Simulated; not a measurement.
# Co2Br6, PBE: a self-consistent calculation at fixed positions

Program: an electronic-structure code (development build), plane waves with its own PAW datasets. The cell is a known structure type with other elements put in, then strained and with its atoms displaced. It was generated, and needn't be a real material.

## Input

Lengths are in Å, energies in eV and positions fractional. Keys for the starting density, mixing and convergence are left out.

```yaml
crystal:
  lattice:
    - [6.578799, 0.040432, -0.027273]
    - [-3.254384, 5.661784, -0.003863]
    - [-0.024631, -0.018249, 5.949373]
  atoms:
    - { symbol: Co, position: [0.057543, 0.009725, 0.023262] }
    - { symbol: Co, position: [0.959496, 0.939296, 0.516446] }
    - { symbol: Br, position: [0.266756, 0.280226, 0.218406] }
    - { symbol: Br, position: [0.986636, 0.333619, 0.78664] }
    - { symbol: Br, position: [0.649515, 0.987707, 0.285863] }
    - { symbol: Br, position: [0.747077, 0.717873, 0.781347] }
    - { symbol: Br, position: [0.022309, 0.697731, 0.221402] }
    - { symbol: Br, position: [0.313277, 0.976955, 0.716073] }
kpoints:
  mp_grid: { grid: [3, 3, 3], shift: [0.0, 0.0, 0.0] }
magnetization:
  spin_polarized: false
scf:
  occupations: { method: fermi_dirac, width: 0.0811 }
  lower_state_search: "off"
hamiltonian:
  pseudopotentials: { kind: paw }
  xc: pbe
basis:
  ecutwfc: 420
```

## Result

- Free energy: -26951.1796 eV per cell, -3368.8975 eV per atom (its zero depends on the PAW datasets)
- Energy extrapolated to zero smearing: -26951.0916 eV per cell
- Valence electrons: 76
- k-points at the start of the run: 14
- Spin: not polarised

Electrons near each atom are the smooth valence density's integral over a sphere (radii in Å: Co 1.39, Br 1.40). The spheres may overlap, only waves up to 11 Å⁻¹ are summed, and the values aren't ionic charges.

| Atom | Electrons |
|---|---|
| Co 1 | 17.05 |
| Co 2 | 16.54 |
| Br 3 | 6.38 |
| Br 4 | 5.92 |
| Br 5 | 5.94 |
| Br 6 | 6.22 |
| Br 7 | 6.05 |
| Br 8 | 5.96 |

Long-wave Fourier components of the smooth valence density, as its integral over the cell times exp(-iG·r), in electrons:

| h k l | d, Å | Re | Im |
|---|---|---|---|
| 0 0 1 | 5.949 | 1.93 | -0.66 |
| 1 0 0 | 5.724 | 34.0 | -2.41 |
| 0 1 0 | 5.682 | 33.8 | 6.32 |
| 1 -1 0 | 5.663 | 29.3 | -7.31 |
| 1 0 -1 | 4.146 | 5.23 | -9.30 |
| 0 1 -1 | 4.121 | -0.44 | -4.86 |
| 1 -1 -1 | 4.110 | 0.51 | -1.30 |
| 1 0 1 | 4.104 | -1.06 | -7.71 |
| 0 1 1 | 4.096 | -3.53 | -8.08 |
| 1 -1 1 | 4.093 | 1.79 | -3.40 |
| 1 1 0 | 3.300 | 11.1 | 2.23 |
| 2 -1 0 | 3.289 | 16.6 | -7.07 |
| 1 -2 0 | 3.265 | 14.8 | -9.65 |
| 0 0 2 | 2.975 | 8.80 | -5.90 |

This state isn't known to be the ground state.
